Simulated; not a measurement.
# As4Pa2, r2SCAN0: a self-consistent calculation at fixed positions

Program: an electronic-structure code (development build), plane waves with its own PAW datasets. The cell is strained, with displaced atoms. It was generated, and needn't be a real material.

## Input

Lengths are in Å, energies in eV and positions fractional. Keys for the starting density, mixing and convergence are left out.

```yaml
crystal:
  lattice:
    - [3.96747, -0.037201, 0.115978]
    - [-0.037201, 4.034161, -0.055388]
    - [0.237538, -0.113442, 8.260734]
  atoms:
    - { symbol: As, position: [0.996521, 0.506636, 0.329687] }
    - { symbol: As, position: [0.495813, 0.001371, 0.66926] }
    - { symbol: As, position: [0.002411, 0.011214, 0.000598] }
    - { symbol: As, position: [0.492466, 0.501843, 0.993226] }
    - { symbol: Pa, position: [0.007256, 0.505298, 0.731501] }
    - { symbol: Pa, position: [0.50206, 0.986572, 0.263655] }
kpoints:
  mp_grid: { grid: [3, 3, 2], shift: [0, 0, 0] }
magnetization:
  spin_polarized: false
scf:
  occupations: { method: fermi_dirac }
hamiltonian:
  pseudopotentials: { kind: paw }
  xc: r2scan0
basis:
  ecutwfc: 500
```

## Result

The hybrid ran on the mesh above. Its free energy and density were then corrected to a 5×5×3 mesh, by adding the change that an r2SCAN run showed between the two meshes.

- Free energy: -46766.8489 eV per cell, -7794.4748 eV per atom (its zero depends on the PAW datasets)
- Valence electrons: 86
- k-points at the start of the run: 10
- Spin: not polarised

Electrons near each atom are the smooth valence density's integral over a sphere (radii in Å: As 1.40, Pa 1.40). The spheres may overlap, only waves up to 11 Å⁻¹ are summed, and the values aren't ionic charges.

| Atom | Electrons |
|---|---|
| As 1 | 14.32 |
| As 2 | 14.33 |
| As 3 | 14.19 |
| As 4 | 14.20 |
| Pa 5 | 9.58 |
| Pa 6 | 9.57 |

Long-wave Fourier components of the smooth valence density, as its integral over the cell times exp(-iG·r), in electrons:

| h k l | d, Å | Re | Im |
|---|---|---|---|
| 0 0 1 | 8.248 | 12.3 | 0.47 |
| 0 0 2 | 4.124 | -3.12 | 0.41 |
| 0 1 0 | 4.033 | -0.04 | 0.57 |
| 1 0 0 | 3.962 | 0.01 | -0.98 |
| 0 1 -1 | 3.662 | -0.73 | -7.94 |
| 1 0 1 | 3.654 | 0.78 | -8.71 |
| 0 1 1 | 3.585 | 0.91 | 6.29 |
| 1 0 -1 | 3.494 | -0.93 | 7.74 |
| 1 0 2 | 2.943 | -0.44 | 14.0 |
| 0 1 -2 | 2.922 | 0.55 | 14.9 |
| 1 -1 0 | 2.851 | -8.21 | 0.61 |
| 0 1 2 | 2.846 | -0.36 | -17.2 |
| 1 1 0 | 2.802 | -7.85 | -0.43 |
| 1 0 -2 | 2.778 | 0.38 | -14.4 |

This state isn't known to be the ground state.
